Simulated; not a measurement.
# Cr2GaSi2, PBE: a self-consistent calculation at fixed positions

Program: an electronic-structure code (development build), plane waves with its own PAW datasets. The cell is a known structure type with other elements put in, at an estimated volume. It was generated, and needn't be a real material.

## Input

Lengths are in Å, energies in eV and positions fractional. Keys for the starting density, mixing and convergence are left out.

```yaml
crystal:
  lattice:
    - [3.330821, 0.0, 0.0]
    - [1.66541, -6.265941, 0.0]
    - [0.0, 0.0, -3.365067]
  atoms:
    - { symbol: Cr, position: [0.14686, 0.70628, 0.0] }
    - { symbol: Cr, position: [0.85314, 0.29372, 0.0] }
    - { symbol: Ga, position: [0.5, 0.0, 0.5] }
    - { symbol: Si, position: [0.29401, 0.41198, 0.5] }
    - { symbol: Si, position: [0.70599, 0.58802, 0.5] }
kpoints:
  mp_grid: { grid: [6, 3, 5], shift: [0.0, 0.0, 0.0] }
magnetization:
  spin_polarized: false
scf:
  occupations: { method: fermi_dirac }
  lower_state_search: "off"
hamiltonian:
  pseudopotentials: { kind: paw }
  xc: pbe
basis:
  ecutwfc: 420
```

## Result

- Free energy: -11807.4301 eV per cell, -2361.4860 eV per atom (its zero depends on the PAW datasets)
- Energy extrapolated to zero smearing: -11807.3557 eV per cell
- Valence electrons: 49
- k-points at the start of the run: 30
- Spin: not polarised

Electrons near each atom are the smooth valence density's integral over a sphere (radii in Å: Cr 1.40, Ga 1.40, Si 1.40). The spheres may overlap, only waves up to 11 Å⁻¹ are summed, and the values aren't ionic charges.

| Atom | Electrons |
|---|---|
| Cr 1 | 13.57 |
| Cr 2 | 13.57 |
| Ga 3 | 11.91 |
| Si 4 | 4.60 |
| Si 5 | 4.60 |

Long-wave Fourier components of the smooth valence density, as its integral over the cell times exp(-iG·r), in electrons:

| h k l | d, Å | Re | Im |
|---|---|---|---|
| 0 1 0 | 6.266 | -0.26 | 0.00 |
| 0 0 1 | 3.365 | 7.62 | 0.00 |
| 1 0 0 | 3.219 | 1.74 | 0.00 |
| 1 1 0 | 3.219 | 1.74 | 0.00 |
| 0 2 0 | 3.133 | -5.94 | 0.00 |
| 0 1 1 | 2.965 | -12.2 | 0.00 |
| 0 1 -1 | 2.965 | -12.2 | 0.00 |
| 1 2 0 | 2.604 | -23.2 | 0.00 |
| 1 -1 0 | 2.604 | -23.2 | 0.00 |
| 1 0 1 | 2.326 | 17.1 | 0.00 |
| 1 0 -1 | 2.326 | 17.1 | 0.00 |
| 1 1 1 | 2.326 | 17.1 | 0.00 |
| 1 1 -1 | 2.326 | 17.1 | 0.00 |
| 0 2 1 | 2.293 | -20.9 | 0.00 |

This state isn't known to be the ground state.
